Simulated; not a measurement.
# Ce2N2, PBE: a self-consistent calculation at fixed positions

Program: an electronic-structure code (development build), plane waves with its own PAW datasets. The cell is strained, with displaced atoms. It was generated, and needn't be a real material.

## Input

Lengths are in Å, energies in eV and positions fractional. Keys for the starting density, mixing and convergence are left out.

```yaml
crystal:
  lattice:
    - [-5.044376, 2.486952, 2.470488]
    - [2.497614, -0.013872, 2.435212]
    - [2.504837, 2.473347, -0.021096]
  atoms:
    - { symbol: Ce, position: [0.015814, 0.975085, 0.028898] }
    - { symbol: Ce, position: [0.506782, 0.478114, 0.496114] }
    - { symbol: "N", position: [0.280397, 0.818477, 0.708933] }
    - { symbol: "N", position: [0.72417, 0.265447, 0.219795] }
kpoints:
  mp_grid: { grid: [3, 6, 6], shift: [0.5, 0.0, 0.0] }
magnetization:
  spin_polarized: false
scf:
  occupations: { method: fermi_dirac }
  lower_state_search: "off"
hamiltonian:
  pseudopotentials: { kind: paw }
  xc: pbe
basis:
  ecutwfc: 420
```

## Result

- Free energy: -13924.5151 eV per cell, -3481.1288 eV per atom (its zero depends on the PAW datasets)
- Energy extrapolated to zero smearing: -13924.4357 eV per cell
- Valence electrons: 34
- k-points at the start of the run: 56
- Spin: not polarised

Electrons near each atom are the smooth valence density's integral over a sphere (radii in Å: Ce 1.40, N 1.02). The spheres may overlap, only waves up to 11 Å⁻¹ are summed, and the values aren't ionic charges.

| Atom | Electrons |
|---|---|
| Ce 1 | 9.50 |
| Ce 2 | 9.70 |
| N 3 | 4.91 |
| N 4 | 4.85 |

Long-wave Fourier components of the smooth valence density, as its integral over the cell times exp(-iG·r), in electrons:

| h k l | d, Å | Re | Im |
|---|---|---|---|
| 1 0 0 | 5.748 | -1.68 | -0.48 |
| 1 -1 -1 | 3.003 | 0.36 | 0.61 |
| 0 0 1 | 2.994 | -0.34 | -0.99 |
| 0 1 0 | 2.961 | 1.08 | -0.23 |
| 1 0 -1 | 2.875 | 2.08 | 1.63 |
| 2 0 0 | 2.874 | 2.09 | -1.03 |
| 1 -1 0 | 2.863 | 1.73 | -3.49 |
| 0 1 1 | 2.842 | 1.66 | 0.84 |
| 2 -1 -1 | 2.512 | 11.9 | -1.24 |
| 1 0 1 | 2.480 | 11.6 | 0.33 |
| 1 1 0 | 2.449 | 11.1 | -1.06 |
| 2 -1 0 | 2.292 | 0.87 | -0.07 |
| 2 0 -1 | 2.288 | 1.96 | -0.26 |
| 1 1 1 | 2.252 | 1.56 | -0.65 |

This state isn't known to be the ground state.
